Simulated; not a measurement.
# CNH3O3, LDA: a self-consistent calculation at fixed positions

Program: an electronic-structure code (development build), plane waves with its own PAW datasets. The system is an isolated atom, molecule or cluster in a periodic box.

## Input

Lengths are in Å, energies in eV and positions fractional. Keys for the starting density, mixing and convergence are left out.

```yaml
crystal:
  lattice:
    - [9.878065, 0.0, 0.0]
    - [0.0, 10.677094, 0.0]
    - [0.0, 0.0, 11.080251]
  atoms:
    - { symbol: C, position: [0.553257755, 0.540010514, 0.452353539], spin: 0.4 }
    - { symbol: "N", position: [0.508695272, 0.46247762, 0.543699661], spin: 0.4 }
    - { symbol: H, position: [0.406303243, 0.449762759, 0.54230153], spin: 0.0 }
    - { symbol: H, position: [0.553113219, 0.372727098, 0.537129663], spin: 0.0 }
    - { symbol: H, position: [0.531646696, 0.496076844, 0.625849586], spin: 0.0 }
    - { symbol: O, position: [0.537107183, 0.627272902, 0.522563726], spin: 0.4 }
    - { symbol: O, position: [0.593696757, 0.609541359, 0.374150414], spin: 0.4 }
    - { symbol: O, position: [0.566912302, 0.448368585, 0.387875758], spin: 0.4 }
kpoints:
  mp_grid: { grid: [1, 1, 1], shift: [0.0, 0.0, 0.0] }
magnetization:
  spin_polarized: true
scf:
  occupations: { method: fermi_dirac }
hamiltonian:
  pseudopotentials: { kind: paw }
  xc: lda
basis:
  ecutwfc: 420
```

## Result

- Free energy: -2316.0503 eV per cell, -289.5063 eV per atom (its zero depends on the PAW datasets)
- Energy extrapolated to zero smearing: -2316.0491 eV per cell
- Valence electrons: 30
- k-points at the start of the run: 1
- Spin: collinear, with every site's spin moment under 0.01 μB

Electrons near each atom are the smooth valence density's integral over a sphere (radii in Å: C 1.06, N 1.02, H 0.66, O 0.95). The spheres may overlap, only waves up to 11 Å⁻¹ are summed, and the values aren't ionic charges.

| Atom | Electrons |
|---|---|
| C 1 | 7.66 |
| N 2 | 5.93 |
| H 3 | 0.94 |
| H 4 | 0.87 |
| H 5 | 0.97 |
| O 6 | 6.00 |
| O 7 | 5.93 |
| O 8 | 6.01 |

Long-wave Fourier components of the smooth valence density, as its integral over the cell times exp(-iG·r), in electrons:

| h k l | d, Å | Re | Im |
|---|---|---|---|
| 0 0 1 | 11.080 | -25.1 | -6.11 |
| 0 1 0 | 10.677 | -24.9 | 5.12 |
| 1 0 0 | 9.878 | -26.8 | 8.59 |
| 0 1 1 | 7.688 | 22.3 | 0.77 |
| 0 1 -1 | 7.688 | 19.3 | -9.41 |
| 1 0 1 | 7.373 | 26.5 | -1.82 |
| 1 0 -1 | 7.373 | 18.7 | -11.5 |
| 1 1 0 | 7.251 | 19.9 | -11.3 |
| 1 -1 0 | 7.251 | 24.7 | -2.56 |
| 1 1 1 | 6.067 | -21.2 | 5.96 |
| 1 1 -1 | 6.067 | -12.5 | 12.3 |
| 1 -1 1 | 6.067 | -22.8 | -3.34 |
| 1 -1 -1 | 6.067 | -18.6 | 6.60 |
| 0 0 2 | 5.540 | 13.8 | 7.41 |

This state isn't known to be the ground state.
